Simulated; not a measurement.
# FeS, HSE06: a self-consistent calculation at fixed positions

Program: an electronic-structure code (development build), plane waves with its own PAW datasets. The cell is a known structure type with other elements put in, at an estimated volume. It was generated, and needn't be a real material.

## Input

Lengths are in Å, energies in eV and positions fractional. Keys for the starting density, mixing and convergence are left out.

```yaml
crystal:
  lattice:
    - [0.0, 2.628309, 2.628309]
    - [2.628309, 0.0, 2.628309]
    - [2.628309, 2.628309, 0.0]
  atoms:
    - { symbol: Fe, position: [0.0, 0.0, 0.0], spin: 4.0 }
    - { symbol: S, position: [0.25, 0.25, 0.25] }
kpoints:
  mp_grid: { grid: [6, 6, 6], shift: [0, 0, 0] }
magnetization:
  spin_polarized: true
scf:
  occupations: { method: methfessel_paxton, width: 0.2286 }
hamiltonian:
  pseudopotentials: { kind: paw }
  xc: hse06
basis:
  ecutwfc: 420
```

## Result

- Free energy: -5382.8291 eV per cell, -2691.4145 eV per atom (its zero depends on the PAW datasets)
- Energy extrapolated to zero smearing: -5382.8292 eV per cell
- Valence electrons: 22
- k-points at the start of the run: 16
- Spin: collinear
- Total spin moment of the cell: about 4.0 μB

Electrons near each atom are the smooth valence density's integral over a sphere (radii in Å: Fe 1.40, S 1.32). The spheres may overlap, only waves up to 11 Å⁻¹ are summed, and the values aren't ionic charges. The spin moments are the program's own, from other spheres that don't overlap.

| Atom | Electrons | Spin moment, μB |
|---|---|---|
| Fe 1 | 15.62 | 3.42 |
| S 2 | 5.70 | 0.14 |

Long-wave Fourier components of the smooth valence density, as the integral over the cell of the density times exp(-iG·r), in electrons:

| h k l | d, Å | Re | Im |
|---|---|---|---|
| 0 1 0 | 3.035 | 11.4 | -2.77 |
| 1 0 0 | 3.035 | 11.4 | -2.77 |
| 1 1 1 | 3.035 | 11.4 | 2.77 |
| 0 0 1 | 3.035 | 11.4 | -2.77 |
| 0 1 1 | 2.628 | 8.55 | 0.00 |
| 1 0 1 | 2.628 | 8.38 | 0.00 |
| 1 1 0 | 2.628 | 8.38 | 0.00 |
| 1 -1 0 | 1.859 | 8.43 | 0.00 |
| 1 2 1 | 1.859 | 8.43 | 0.00 |
| 2 1 1 | 1.859 | 8.22 | 0.00 |
| 0 1 -1 | 1.859 | 8.22 | 0.00 |
| 1 0 -1 | 1.859 | 8.43 | 0.00 |
| 1 1 2 | 1.859 | 8.43 | 0.00 |
| 0 2 1 | 1.585 | 6.59 | 0.03 |

This state isn't known to be the ground state. A hybrid can settle in a wrong state on a partly filled d or f shell, so these values are doubtful.
